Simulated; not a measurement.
# Na4AgP2, BLYP: a self-consistent calculation at fixed positions

Program: an electronic-structure code (development build), plane waves with its own PAW datasets. The cell is a known structure type with other elements put in, then strained and with its atoms displaced. It was generated, and needn't be a real material.

## Input

Lengths are in Å, energies in eV and positions fractional. Keys for the starting density, mixing and convergence are left out.

```yaml
crystal:
  lattice:
    - [5.054134, 0.026407, 0.013035]
    - [-2.504198, 4.170508, -0.042629]
    - [0.006832, -2.859764, 8.644131]
  atoms:
    - { symbol: Na, position: [0.219085, 0.424945, 0.623602] }
    - { symbol: Na, position: [0.804656, 0.600354, 0.370201] }
    - { symbol: Ag, position: [0.027574, 0.998558, 0.994082] }
    - { symbol: P, position: [0.079807, 0.167147, 0.276835] }
    - { symbol: P, position: [0.908535, 0.810096, 0.72062] }
    - { symbol: Na, position: [0.383865, 0.796212, 0.210906] }
    - { symbol: Na, position: [0.593213, 0.232277, 0.800147] }
kpoints:
  mp_grid: { grid: [4, 5, 2], shift: [0.0, 0.0, 0.0] }
magnetization:
  spin_polarized: false
scf:
  occupations: { method: fermi_dirac, width: 0.1038 }
  lower_state_search: "off"
hamiltonian:
  pseudopotentials: { kind: paw }
  xc: blyp
basis:
  ecutwfc: 420
```

## Result

- Free energy: -15085.4645 eV per cell, -2155.0664 eV per atom (its zero depends on the PAW datasets)
- Energy extrapolated to zero smearing: -15085.4007 eV per cell
- Valence electrons: 65
- k-points at the start of the run: 22
- Spin: not polarised

Electrons near each atom are the smooth valence density's integral over a sphere (radii in Å: Na 1.40, Ag 1.40, P 1.39). The spheres may overlap, only waves up to 11 Å⁻¹ are summed, and the values aren't ionic charges.

| Atom | Electrons |
|---|---|
| Na 1 | 8.28 |
| Na 2 | 8.29 |
| Ag 3 | 18.15 |
| P 4 | 4.39 |
| P 5 | 4.43 |
| Na 6 | 8.29 |
| Na 7 | 8.29 |

Long-wave Fourier components of the smooth valence density, as its integral over the cell times exp(-iG·r), in electrons:

| h k l | d, Å | Re | Im |
|---|---|---|---|
| 0 0 1 | 8.619 | 9.16 | 0.26 |
| 0 0 2 | 4.309 | -3.79 | 1.92 |
| 1 0 0 | 4.284 | 12.9 | -3.61 |
| 1 -1 0 | 4.238 | 13.4 | -4.77 |
| 0 1 -1 | 4.140 | 10.3 | 0.31 |
| 1 0 -1 | 4.125 | 9.47 | -1.30 |
| 1 -1 1 | 4.101 | 10.4 | -1.79 |
| 0 1 0 | 3.960 | 7.82 | 1.04 |
| 1 0 1 | 3.600 | 6.30 | -2.91 |
| 1 -1 -1 | 3.562 | 5.54 | -5.33 |
| 0 1 -2 | 3.539 | 8.24 | -1.84 |
| 1 0 -2 | 3.334 | 35.5 | -2.98 |
| 1 -1 2 | 3.330 | 35.9 | 0.47 |
| 0 1 1 | 3.226 | 36.0 | -2.20 |

This state isn't known to be the ground state.
